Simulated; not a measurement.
# OsMgBa2O6, PBE +U with spin-orbit coupling: a self-consistent calculation at fixed positions

Program: an electronic-structure code (development build), plane waves with its own PAW datasets. The cell is a known structure type with other elements put in, at an estimated volume. It was generated, and needn't be a real material.

## Input

Lengths are in Å, energies in eV and positions fractional. Keys for the starting density, mixing and convergence are left out.

```yaml
crystal:
  lattice:
    - [0.0, 4.03620004, 4.03620004]
    - [4.03620004, 0.0, 4.03620004]
    - [4.03620004, 4.03620004, 0.0]
  atoms:
    - { symbol: Os, position: [0.0, 0.0, 0.0] }
    - { symbol: Mg, position: [0.5, 0.5, 0.5] }
    - { symbol: Ba, position: [0.25, 0.25, 0.25] }
    - { symbol: Ba, position: [0.75, 0.75, 0.75] }
    - { symbol: O, position: [0.760145679, 0.239854321, 0.239854321] }
    - { symbol: O, position: [0.239854321, 0.760145679, 0.760145679] }
    - { symbol: O, position: [0.239854321, 0.760145679, 0.239854321] }
    - { symbol: O, position: [0.760145679, 0.239854321, 0.760145679] }
    - { symbol: O, position: [0.239854321, 0.239854321, 0.760145679] }
    - { symbol: O, position: [0.760145679, 0.760145679, 0.239854321] }
kpoints:
  mp_grid: { grid: [4, 4, 4], shift: [0.0, 0.0, 0.0] }
magnetization:
  noncollinear: true
  spin_orbit: true
scf:
  occupations: { method: fermi_dirac, width: 0.0476 }
hamiltonian:
  pseudopotentials: { kind: paw_fr }
  xc: pbe
  hubbard:
    projectors: all-electron-ortho-atomic
    sites: [{ species: Os, l: d, u_eff: 3.13 }]
basis:
  ecutwfc: 420
```

## Result

- Free energy: -28654.8430 eV per cell, -2865.4843 eV per atom (its zero depends on the PAW datasets)
- Energy extrapolated to zero smearing: -28654.8375 eV per cell
- Valence electrons: 82
- k-points at the start of the run: 36 (the crystal's symmetry wasn't imposed)
- Spin: spinor wavefunctions, with every site's spin moment under 0.01 μB

Electrons near each atom are the smooth valence density's integral over a sphere (radii in Å: Os 1.40, Mg 1.40, Ba 1.40, O 0.95). The spheres may overlap, only waves up to 11 Å⁻¹ are summed, and the values aren't ionic charges.

| Atom | Electrons |
|---|---|
| Os 1 | 15.72 |
| Mg 2 | 9.54 |
| Ba 3 | 7.41 |
| Ba 4 | 7.41 |
| O 5 | 5.72 |
| O 6 | 5.72 |
| O 7 | 5.72 |
| O 8 | 5.72 |
| O 9 | 5.72 |
| O 10 | 5.72 |

Eigenvalues of the Hubbard occupation matrices (spin and orbital together):

- Os 1 5d: 0.44 0.44 0.44 0.44 0.46 0.46 0.60 0.60 0.93 0.93

Long-wave Fourier components of the smooth valence density, as its integral over the cell times exp(-iG·r), in electrons:

| h k l | d, Å | Re | Im |
|---|---|---|---|
| 0 0 1 | 4.661 | 5.84 | 0.00 |
| 0 1 0 | 4.661 | 5.84 | 0.00 |
| 1 0 0 | 4.661 | 5.84 | 0.00 |
| 1 1 1 | 4.661 | 5.84 | 0.00 |
| 0 1 1 | 4.036 | 18.9 | 0.00 |
| 1 0 1 | 4.036 | 18.9 | 0.00 |
| 1 1 0 | 4.036 | 18.9 | 0.00 |
| 0 1 -1 | 2.854 | 13.0 | 0.00 |
| 1 0 -1 | 2.854 | 13.0 | 0.00 |
| 1 1 2 | 2.854 | 12.9 | 0.00 |
| 1 2 1 | 2.854 | 12.9 | 0.00 |
| 1 -1 0 | 2.854 | 13.0 | 0.00 |
| 2 1 1 | 2.854 | 12.9 | 0.00 |
| 0 1 2 | 2.434 | 0.02 | 0.00 |

A later search on this cell and these settings reached a state 24 meV per atom lower, so the state above isn't the ground state.
